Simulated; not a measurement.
# Sn6Y2, r2SCAN: a self-consistent calculation at fixed positions

Program: an electronic-structure code (development build), plane waves with its own PAW datasets. The cell is strained, with displaced atoms. It was generated, and needn't be a real material.

## Input

Lengths are in Å, energies in eV and positions fractional. Keys for the starting density, mixing and convergence are left out.

```yaml
crystal:
  lattice:
    - [4.696114, 0.187837, -4.657869]
    - [0.190317, 4.634556, 0.002479]
    - [4.688022, 0.192796, 4.649777]
  atoms:
    - { symbol: Sn, position: [0.209164, 0.491536, 0.759546] }
    - { symbol: Sn, position: [0.765416, 0.483487, 0.247155] }
    - { symbol: Sn, position: [0.9933, 0.968186, 0.509131] }
    - { symbol: Sn, position: [0.492977, 0.008659, 0.008142] }
    - { symbol: Sn, position: [0.243018, 0.505508, 0.256829] }
    - { symbol: Sn, position: [0.729551, 0.493878, 0.776905] }
    - { symbol: "Y", position: [0.027264, 0.018181, 0.981727] }
    - { symbol: "Y", position: [0.51266, 0.959218, 0.477936] }
kpoints:
  mp_grid: { grid: [3, 4, 3], shift: [0.5, 0.0, 0.0] }
magnetization:
  spin_polarized: false
scf:
  occupations: { method: fermi_dirac, width: 0.0653 }
  lower_state_search: "off"
hamiltonian:
  pseudopotentials: { kind: paw }
  xc: r2scan
basis:
  ecutwfc: 500
```

## Result

- Free energy: -43953.7615 eV per cell, -5494.2202 eV per atom (its zero depends on the PAW datasets)
- Energy extrapolated to zero smearing: -43953.7267 eV per cell
- Valence electrons: 106
- k-points at the start of the run: 19
- Spin: not polarised

Electrons near each atom are the smooth valence density's integral over a sphere (radii in Å: Sn 1.40, Y 1.40). The spheres may overlap, only waves up to 11 Å⁻¹ are summed, and the values aren't ionic charges.

| Atom | Electrons |
|---|---|
| Sn 1 | 12.32 |
| Sn 2 | 12.26 |
| Sn 3 | 12.27 |
| Sn 4 | 12.28 |
| Sn 5 | 12.27 |
| Sn 6 | 12.27 |
| Y 7 | 8.93 |
| Y 8 | 8.84 |

Long-wave Fourier components of the smooth valence density, as its integral over the cell times exp(-iG·r), in electrons:

| h k l | d, Å | Re | Im |
|---|---|---|---|
| 1 0 0 | 6.606 | 3.16 | -0.60 |
| 0 0 1 | 6.594 | 2.55 | -0.31 |
| 1 0 1 | 4.680 | -6.61 | 1.95 |
| 1 0 -1 | 4.654 | -6.69 | -4.06 |
| 0 1 0 | 4.623 | -6.80 | 0.89 |
| 0 1 1 | 3.893 | -1.16 | -5.11 |
| 1 1 0 | 3.893 | -1.84 | -1.04 |
| 1 -1 0 | 3.691 | -3.42 | -0.61 |
| 0 1 -1 | 3.686 | -1.94 | -4.94 |
| 1 1 1 | 3.432 | -6.09 | -3.06 |
| 2 0 0 | 3.303 | -5.12 | -7.06 |
| 0 0 2 | 3.297 | -6.15 | 5.49 |
| 1 -1 -1 | 3.282 | -6.99 | -7.02 |
| 1 1 -1 | 3.278 | -6.40 | -5.31 |

This state isn't known to be the ground state.
